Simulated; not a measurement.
# Sr4Mo2Ti2O12, PBE +U: a self-consistent calculation at fixed positions

Program: an electronic-structure code (development build), plane waves with its own PAW datasets. The cell is a known structure type with other elements put in, at an estimated volume. It was generated, and needn't be a real material.

## Input

Lengths are in Å, energies in eV and positions fractional. Keys for the starting density, mixing and convergence are left out.

```yaml
crystal:
  lattice:
    - [2.80112397, 8.40601842, -3.98684166]
    - [5.60498637, 0.0, 0.0]
    - [-2.80037851, 2.80286541, 3.98684166]
  atoms:
    - { symbol: Sr, position: [0.37525, 0.7505, 0.87245] }
    - { symbol: Sr, position: [0.87525, 0.7505, 0.37245] }
    - { symbol: Sr, position: [0.12475, 0.2495, 0.62755] }
    - { symbol: Sr, position: [0.62475, 0.2495, 0.12755] }
    - { symbol: Mo, position: [0.0, 0.0, 0.0], spin: 2.0 }
    - { symbol: Mo, position: [0.5, 0.0, 0.5], spin: -2.0 }
    - { symbol: Ti, position: [0.25, 0.5, 0.25], spin: 1.0 }
    - { symbol: Ti, position: [0.75, 0.5, 0.75], spin: -1.0 }
    - { symbol: O, position: [0.380835, 0.23293, 0.870495] }
    - { symbol: O, position: [0.880835, 0.23293, 0.370495] }
    - { symbol: O, position: [0.119165, 0.76707, 0.629505] }
    - { symbol: O, position: [0.619165, 0.76707, 0.129505] }
    - { symbol: O, position: [0.10942, 0.26875, 0.10042] }
    - { symbol: O, position: [0.60942, 0.26875, 0.60042] }
    - { symbol: O, position: [0.39058, 0.73125, 0.39958] }
    - { symbol: O, position: [0.89058, 0.73125, 0.89958] }
    - { symbol: O, position: [0.12937, 0.78411, 0.14491] }
    - { symbol: O, position: [0.62937, 0.78411, 0.64491] }
    - { symbol: O, position: [0.37063, 0.21589, 0.35509] }
    - { symbol: O, position: [0.87063, 0.21589, 0.85509] }
kpoints:
  mp_grid: { grid: [2, 4, 4], shift: [0.0, 0.0, 0.5] }
magnetization:
  spin_polarized: true
scf:
  occupations: { method: cold, width: 0.2248 }
hamiltonian:
  pseudopotentials: { kind: paw }
  xc: pbe
  hubbard:
    projectors: all-electron-ortho-atomic
    sites: [{ species: Ti, l: d, u_eff: 4.23 }]
basis:
  ecutwfc: 420
```

## Result

- Free energy: -35915.1466 eV per cell, -1795.7573 eV per atom (its zero depends on the PAW datasets)
- Energy extrapolated to zero smearing: -35915.1427 eV per cell
- Valence electrons: 164
- k-points at the start of the run: 16
- Spin: collinear
- Total spin moment of the cell: about 0.0 μB

Electrons near each atom are the smooth valence density's integral over a sphere (radii in Å: Sr 1.40, Mo 1.40, Ti 1.40, O 0.95). The spheres may overlap, only waves up to 11 Å⁻¹ are summed, and the values aren't ionic charges. The spin moments are the program's own, from other spheres that don't overlap.

| Atom | Electrons | Spin moment, μB |
|---|---|---|
| Sr 1 | 8.05 | 0.00 |
| Sr 2 | 8.05 | 0.00 |
| Sr 3 | 8.05 | 0.00 |
| Sr 4 | 8.05 | 0.00 |
| Mo 5 | 13.62 | 0.31 |
| Mo 6 | 13.62 | -0.31 |
| Ti 7 | 11.49 | 0.63 |
| Ti 8 | 11.49 | -0.63 |
| O 9 | 5.75 | -0.02 |
| O 10 | 5.75 | 0.02 |
| O 11 | 5.75 | -0.01 |
| O 12 | 5.75 | 0.01 |
| O 13 | 5.76 | -0.01 |
| O 14 | 5.76 | 0.01 |
| O 15 | 5.76 | -0.01 |
| O 16 | 5.76 | 0.01 |
| O 17 | 5.76 | 0.00 |
| O 18 | 5.76 | 0.00 |
| O 19 | 5.76 | -0.02 |
| O 20 | 5.76 | 0.02 |

Long-wave Fourier components of the smooth valence density, as its integral over the cell times exp(-iG·r), in electrons:

| h k l | d, Å | Re | Im |
|---|---|---|---|
| 0 1 0 | 4.587 | 6.62 | 0.00 |
| 1 0 1 | 4.585 | 4.51 | 0.00 |
| 2 0 0 | 4.585 | 6.86 | 0.00 |
| 1 1 -1 | 4.584 | -0.54 | 0.00 |
| 1 0 -1 | 3.987 | 32.5 | 0.00 |
| 2 1 0 | 3.963 | 31.7 | 0.00 |
| 1 -1 1 | 3.963 | 31.0 | 0.00 |
| 1 1 1 | 2.811 | 26.6 | 0.00 |
| 2 -1 0 | 2.811 | 27.3 | 0.00 |
| 0 1 -2 | 2.810 | 25.9 | 0.00 |
| 3 1 -1 | 2.810 | 27.2 | 0.00 |
| 1 2 -1 | 2.803 | 28.9 | 0.00 |
| 3 0 1 | 2.802 | 29.5 | 0.00 |
| 1 -1 -1 | 2.402 | 0.91 | 0.00 |

This state isn't known to be the ground state.
